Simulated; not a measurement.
# ZnI2, a composed functional: a self-consistent calculation at fixed positions

Program: an electronic-structure code (development build), plane waves with its own PAW datasets. The cell is a known structure type with other elements put in, then strained and with its atoms displaced. It was generated, and needn't be a real material.

## Input

Lengths are in Å, energies in eV and positions fractional. Keys for the starting density, mixing and convergence are left out.

```yaml
crystal:
  lattice:
    - [4.132694, 0.099581, -0.161381]
    - [-1.980107, 3.800574, 0.111032]
    - [-0.314523, -2.511105, 6.645705]
  atoms:
    - { symbol: Zn, position: [0.07831, 0.049199, 0.013045] }
    - { symbol: I, position: [0.154496, 0.464052, 0.781744] }
    - { symbol: I, position: [0.714946, 0.469077, 0.219815] }
kpoints:
  mp_grid: { grid: [5, 5, 3], shift: [0.0, 0.0, 0.0] }
magnetization:
  spin_polarized: false
scf:
  occupations: { method: fermi_dirac, width: 0.0187 }
  lower_state_search: "off"
hamiltonian:
  pseudopotentials: { kind: paw }
  xc: { exchange: r2scan, correlation: pbesol }
basis:
  ecutwfc: 500
```

## Result

- Free energy: -18407.6108 eV per cell, -6135.8703 eV per atom (its zero depends on the PAW datasets)
- Energy extrapolated to zero smearing: -18407.6108 eV per cell
- Valence electrons: 46
- k-points at the start of the run: 38
- Spin: not polarised

Electrons near each atom are the smooth valence density's integral over a sphere (radii in Å: Zn 1.40, I 1.40). The spheres may overlap, only waves up to 11 Å⁻¹ are summed, and the values aren't ionic charges.

| Atom | Electrons |
|---|---|
| Zn 1 | 11.08 |
| I 2 | 15.13 |
| I 3 | 15.17 |

Long-wave Fourier components of the smooth valence density, as the integral over the cell of the density times exp(-iG·r), in electrons:

| h k l | d, Å | Re | Im |
|---|---|---|---|
| 0 0 1 | 6.650 | 16.6 | -0.89 |
| 0 1 -1 | 3.764 | 4.15 | -3.14 |
| 0 1 0 | 3.612 | -14.2 | -7.72 |
| 1 0 0 | 3.604 | 12.0 | -2.53 |
| 1 -1 0 | 3.554 | 4.98 | -2.44 |
| 1 0 -1 | 3.545 | -11.2 | -12.3 |
| 0 0 2 | 3.325 | -11.6 | -1.24 |
| 1 -1 1 | 3.276 | -12.9 | -6.55 |
| 0 1 -2 | 3.018 | 26.5 | 2.85 |
| 1 -1 -1 | 3.010 | 26.9 | 2.99 |
| 1 0 1 | 2.891 | 24.9 | 3.17 |
| 1 0 -2 | 2.802 | -1.92 | -6.96 |
| 0 1 1 | 2.796 | 4.05 | -3.81 |
| 1 -1 2 | 2.562 | 3.47 | -3.35 |

This state isn't known to be the ground state.
